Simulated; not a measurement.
# Cs4Sn2As4, PBE: a self-consistent calculation at fixed positions

Program: an electronic-structure code (development build), plane waves with its own PAW datasets. The cell matches entry 1008524 of the Crystallography Open Database, at 0.983 times its volume per atom.

## Input

Lengths are in Å, energies in eV and positions fractional. Keys for the starting density, mixing and convergence are left out.

```yaml
crystal:
  lattice:
    - [-7.28705044, 3.8446313, 3.45683712]
    - [7.28705044, -3.8446313, 3.45683712]
    - [7.28705044, 3.8446313, -3.45683712]
  atoms:
    - { symbol: Cs, position: [0.34, 0.3529, 0.6929], spin: 0.1 }
    - { symbol: Cs, position: [0.66, 0.6471, 0.3071], spin: 0.1 }
    - { symbol: Cs, position: [0.16, 0.8529, 0.0129], spin: 0.1 }
    - { symbol: Cs, position: [0.84, 0.1471, 0.9871], spin: 0.1 }
    - { symbol: Sn, position: [0.25, 0.75, 0.5], spin: 0.1 }
    - { symbol: Sn, position: [0.75, 0.25, 0.5], spin: 0.1 }
    - { symbol: As, position: [0.3252, 0.0982, 0.4234], spin: 0.1 }
    - { symbol: As, position: [0.6748, 0.9018, 0.5766], spin: 0.1 }
    - { symbol: As, position: [0.1748, 0.5982, 0.773], spin: 0.1 }
    - { symbol: As, position: [0.8252, 0.4018, 0.227], spin: 0.1 }
kpoints:
  mp_grid: { grid: [4, 3, 3], shift: [0.5, 0.0, 0.5] }
magnetization:
  spin_polarized: true
scf:
  occupations: { method: fermi_dirac, width: 0.0399 }
hamiltonian:
  pseudopotentials: { kind: paw }
  xc: pbe
basis:
  ecutwfc: 420
total_charge: -1.0
```

## Result

- Free energy: -54152.8736 eV per cell, -5415.2874 eV per atom (its zero depends on the PAW datasets)
- Energy extrapolated to zero smearing: -54152.8608 eV per cell
- Valence electrons: 125
- k-points at the start of the run: 18
- Spin: collinear, with every site's spin moment under 0.01 μB

Electrons near each atom are the smooth valence density's integral over a sphere (radii in Å: Cs 1.40, Sn 1.40, As 1.40). The spheres may overlap, only waves up to 11 Å⁻¹ are summed, and the values aren't ionic charges.

| Atom | Electrons |
|---|---|
| Cs 1 | 6.71 |
| Cs 2 | 6.71 |
| Cs 3 | 6.71 |
| Cs 4 | 6.71 |
| Sn 5 | 12.41 |
| Sn 6 | 12.41 |
| As 7 | 14.10 |
| As 8 | 14.10 |
| As 9 | 14.10 |
| As 10 | 14.10 |

Long-wave Fourier components of the smooth valence density, as its integral over the cell times exp(-iG·r), in electrons:

| h k l | d, Å | Re | Im |
|---|---|---|---|
| 1 -1 -1 | 7.287 | 35.7 | 0.00 |
| 0 0 1 | 6.801 | -36.2 | 0.00 |
| 1 -1 0 | 6.801 | -36.2 | 0.00 |
| 1 0 -2 | 4.201 | -24.9 | 0.00 |
| 2 -1 -1 | 4.201 | 24.9 | 0.00 |
| 0 1 1 | 4.201 | -24.9 | 0.00 |
| 1 -2 0 | 4.201 | 24.9 | 0.00 |
| 1 -1 -2 | 4.107 | -23.5 | 0.00 |
| 2 -2 -1 | 4.107 | -23.5 | 0.00 |
| 1 -1 1 | 3.845 | -15.5 | 0.00 |
| 2 -2 -2 | 3.643 | -30.8 | 0.00 |
| 1 1 -1 | 3.457 | 41.6 | 0.00 |
| 0 0 2 | 3.400 | 11.0 | 0.00 |
| 2 -2 0 | 3.400 | 11.0 | 0.00 |

This state isn't known to be the ground state.
